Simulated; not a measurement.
# Ru4Ti2Sn2, r2SCAN: a self-consistent calculation at fixed positions

Program: an electronic-structure code (development build), plane waves with its own PAW datasets. The cell is disordered. It was generated, and needn't be a real material.

## Input

Lengths are in Å, energies in eV and positions fractional. Keys for the starting density, mixing and convergence are left out.

```yaml
crystal:
  lattice:
    - [5.569793, 0.191203, -0.386401]
    - [-0.082412, 4.544741, -0.172681]
    - [-0.4976, 0.027305, 5.426797]
  atoms:
    - { symbol: Ru, position: [0.269931, 0.059103, 0.02669] }
    - { symbol: Ru, position: [0.66259, 0.772606, 0.999268] }
    - { symbol: Ru, position: [0.949974, 0.833101, 0.676952] }
    - { symbol: Ru, position: [0.150077, 0.32599, 0.615288] }
    - { symbol: Ti, position: [0.629318, 0.26577, 0.744321] }
    - { symbol: Ti, position: [0.099776, 0.5678, 0.174459] }
    - { symbol: Sn, position: [0.492383, 0.770964, 0.505786] }
    - { symbol: Sn, position: [0.735979, 0.218141, 0.293358] }
kpoints:
  mp_grid: { grid: [3, 4, 4], shift: [0.5, 0.5, 0.0] }
magnetization:
  spin_polarized: false
scf:
  occupations: { method: fermi_dirac }
  lower_state_search: "off"
hamiltonian:
  pseudopotentials: { kind: paw }
  xc: r2scan
basis:
  ecutwfc: 500
```

## Result

- Free energy: -40646.6887 eV per cell, -5080.8361 eV per atom (its zero depends on the PAW datasets)
- Energy extrapolated to zero smearing: -40646.5534 eV per cell
- Valence electrons: 116
- k-points at the start of the run: 24
- Spin: not polarised

Electrons near each atom are the smooth valence density's integral over a sphere (radii in Å: Ru 1.40, Ti 1.40, Sn 1.40). The spheres may overlap, only waves up to 11 Å⁻¹ are summed, and the values aren't ionic charges.

| Atom | Electrons |
|---|---|
| Ru 1 | 15.22 |
| Ru 2 | 15.41 |
| Ru 3 | 15.31 |
| Ru 4 | 15.24 |
| Ti 5 | 11.16 |
| Ti 6 | 10.93 |
| Sn 7 | 12.59 |
| Sn 8 | 12.59 |

Long-wave Fourier components of the smooth valence density, as the integral over the cell of the density times exp(-iG·r), in electrons:

| h k l | d, Å | Re | Im |
|---|---|---|---|
| 1 0 0 | 5.514 | 0.77 | 3.74 |
| 0 0 1 | 5.378 | 0.42 | 9.39 |
| 0 1 0 | 4.546 | 8.21 | 2.33 |
| 1 0 -1 | 4.199 | -4.01 | -3.83 |
| 1 0 1 | 3.576 | -4.26 | 2.12 |
| 1 1 0 | 3.532 | -13.5 | 0.67 |
| 0 1 -1 | 3.522 | 8.71 | 1.32 |
| 1 -1 0 | 3.484 | 0.11 | 4.36 |
| 0 1 1 | 3.424 | 7.11 | 9.02 |
| 1 1 -1 | 3.136 | -5.37 | -2.73 |
| 1 -1 -1 | 3.035 | -1.92 | -32.7 |
| 1 -1 1 | 2.824 | 9.25 | 3.90 |
| 1 1 1 | 2.797 | -14.7 | -6.89 |
| 2 0 0 | 2.757 | -6.48 | -22.6 |

This state isn't known to be the ground state.
